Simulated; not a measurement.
# Co12P4, r2SCAN: a self-consistent calculation at fixed positions

Program: an electronic-structure code (development build), plane waves with its own PAW datasets. The cell is a crystal's, with a point defect. It was generated, and needn't be a real material.

## Input

Lengths are in Å, energies in eV and positions fractional. Keys for the starting density, mixing and convergence are left out.

```yaml
crystal:
  lattice:
    - [5.269933, 0.098375, -0.032078]
    - [0.130455, 7.056115, 0.051554]
    - [-0.028479, 0.034515, 4.724554]
  atoms:
    - { symbol: Co, position: [0.188957, 0.052806, 0.337876] }
    - { symbol: Co, position: [0.327215, 0.938122, 0.829258] }
    - { symbol: Co, position: [0.6846, 0.444672, 0.179821] }
    - { symbol: Co, position: [0.816381, 0.555447, 0.668006] }
    - { symbol: Co, position: [0.811346, 0.945052, 0.667404] }
    - { symbol: Co, position: [0.682558, 0.057082, 0.166271] }
    - { symbol: P, position: [0.314015, 0.55339, 0.833067] }
    - { symbol: Co, position: [0.185031, 0.441398, 0.327325] }
    - { symbol: Co, position: [0.028501, 0.244573, 0.839681] }
    - { symbol: Co, position: [0.469126, 0.752937, 0.320057] }
    - { symbol: Co, position: [0.5295, 0.243769, 0.674186] }
    - { symbol: Co, position: [0.957756, 0.751251, 0.165066] }
    - { symbol: Co, position: [0.891979, 0.256972, 0.448265] }
    - { symbol: P, position: [0.613654, 0.750315, 0.951039] }
    - { symbol: P, position: [0.393979, 0.256103, 0.05863] }
    - { symbol: P, position: [0.107585, 0.751536, 0.540977] }
kpoints:
  mp_grid: { grid: [4, 3, 4], shift: [0.5, 0.5, 0.5] }
magnetization:
  spin_polarized: false
scf:
  occupations: { method: fermi_dirac, width: 0.0833 }
  lower_state_search: "off"
hamiltonian:
  pseudopotentials: { kind: paw }
  xc: r2scan
basis:
  ecutwfc: 500
```

## Result

- Free energy: -64607.1147 eV per cell, -4037.9447 eV per atom (its zero depends on the PAW datasets)
- Energy extrapolated to zero smearing: -64606.7963 eV per cell
- Valence electrons: 224
- k-points at the start of the run: 24
- Spin: not polarised

Electrons near each atom are the smooth valence density's integral over a sphere (radii in Å: Co 1.39, P 1.39). The spheres may overlap, only waves up to 11 Å⁻¹ are summed, and the values aren't ionic charges.

| Atom | Electrons |
|---|---|
| Co 1 | 17.10 |
| Co 2 | 17.26 |
| Co 3 | 17.29 |
| Co 4 | 17.18 |
| Co 5 | 17.20 |
| Co 6 | 17.18 |
| P 7 | 5.03 |
| Co 8 | 17.25 |
| Co 9 | 17.26 |
| Co 10 | 17.41 |
| Co 11 | 17.23 |
| Co 12 | 17.46 |
| Co 13 | 18.17 |
| P 14 | 6.55 |
| P 15 | 6.28 |
| P 16 | 6.18 |

Long-wave Fourier components of the smooth valence density, as its integral over the cell times exp(-iG·r), in electrons:

| h k l | d, Å | Re | Im |
|---|---|---|---|
| 0 1 0 | 7.052 | 11.9 | -15.5 |
| 1 0 0 | 5.267 | 11.7 | 19.8 |
| 0 0 1 | 4.724 | -15.7 | -15.1 |
| 1 1 0 | 4.297 | -3.70 | -17.9 |
| 1 -1 0 | 4.146 | -9.42 | -1.97 |
| 0 1 1 | 3.952 | 17.1 | 20.4 |
| 0 1 -1 | 3.898 | -6.12 | -1.63 |
| 1 0 -1 | 3.539 | -2.23 | -2.20 |
| 0 2 0 | 3.526 | -1.12 | 8.77 |
| 1 0 1 | 3.495 | -15.1 | -0.31 |
| 1 1 -1 | 3.181 | -6.67 | 13.7 |
| 1 1 1 | 3.177 | -1.00 | -3.22 |
| 1 -1 -1 | 3.145 | -11.3 | -10.1 |
| 1 -1 1 | 3.088 | 11.9 | -10.0 |

This state isn't known to be the ground state.
